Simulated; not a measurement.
# S2FeCr, a composed functional: a self-consistent calculation at fixed positions

Program: an electronic-structure code (development build), plane waves with its own PAW datasets. The system is an isolated atom, molecule or cluster in a periodic box.

## Input

Lengths are in Å, energies in eV and positions fractional. Keys for the starting density, mixing and convergence are left out.

```yaml
crystal:
  lattice:
    - [12.956234, 0.0, 0.0]
    - [0.0, 12.956234, 0.0]
    - [0.0, 0.0, 12.956234]
  atoms:
    - { symbol: S, position: [0.5, 0.5, 0.5] }
    - { symbol: Fe, position: [0.400329379, 0.400329379, 0.400329379], spin: 4 }
    - { symbol: Cr, position: [0.495005117, 0.495005117, 0.684053873], spin: 3 }
    - { symbol: S, position: [0.300658757, 0.5, 0.300658757] }
kpoints:
  mp_grid: { grid: [1, 1, 1], shift: [0.0, 0.0, 0.0] }
magnetization:
  spin_polarized: true
scf:
  occupations: { method: fermi_dirac }
hamiltonian:
  pseudopotentials: { kind: paw }
  xc: { exchange: r2scan, correlation: pbesol }
basis:
  ecutwfc: 500
```

## Result

- Free energy: -9688.6956 eV per cell, -2422.1739 eV per atom (its zero depends on the PAW datasets)
- Energy extrapolated to zero smearing: -9688.6873 eV per cell
- Valence electrons: 42
- k-points at the start of the run: 1
- Spin: collinear
- Total spin moment of the cell: about 10.0 μB

Electrons near each atom are the smooth valence density's integral over a sphere (radii in Å: S 1.32, Fe 1.40, Cr 1.40). The spheres may overlap, only waves up to 11 Å⁻¹ are summed, and the values aren't ionic charges. The spin moments are the program's own, from other spheres that don't overlap.

| Atom | Electrons | Spin moment, μB |
|---|---|---|
| S 1 | 5.31 | 0.02 |
| Fe 2 | 15.08 | 3.47 |
| Cr 3 | 12.81 | 3.92 |
| S 4 | 5.11 | 0.43 |

Long-wave Fourier components of the smooth valence density, as its integral over the cell times exp(-iG·r), in electrons:

| h k l | d, Å | Re | Im |
|---|---|---|---|
| 0 0 1 | 12.956 | -25.8 | -2.51 |
| 0 1 0 | 12.956 | -37.9 | -9.34 |
| 1 0 0 | 12.956 | -33.6 | -15.1 |
| 0 1 1 | 9.161 | 18.1 | 7.94 |
| 0 1 -1 | 9.161 | 27.5 | 6.48 |
| 1 0 1 | 9.161 | 11.5 | 5.84 |
| 1 0 -1 | 9.161 | 31.5 | 12.0 |
| 1 1 0 | 9.161 | 25.3 | 20.5 |
| 1 -1 0 | 9.161 | 35.5 | 5.54 |
| 1 1 1 | 7.480 | -2.78 | -5.94 |
| 1 1 -1 | 7.480 | -27.4 | -20.5 |
| 1 -1 1 | 7.480 | -18.0 | -0.31 |
| 1 -1 -1 | 7.480 | -28.2 | -3.03 |
| 0 0 2 | 6.478 | -2.71 | 7.37 |

This state isn't known to be the ground state.
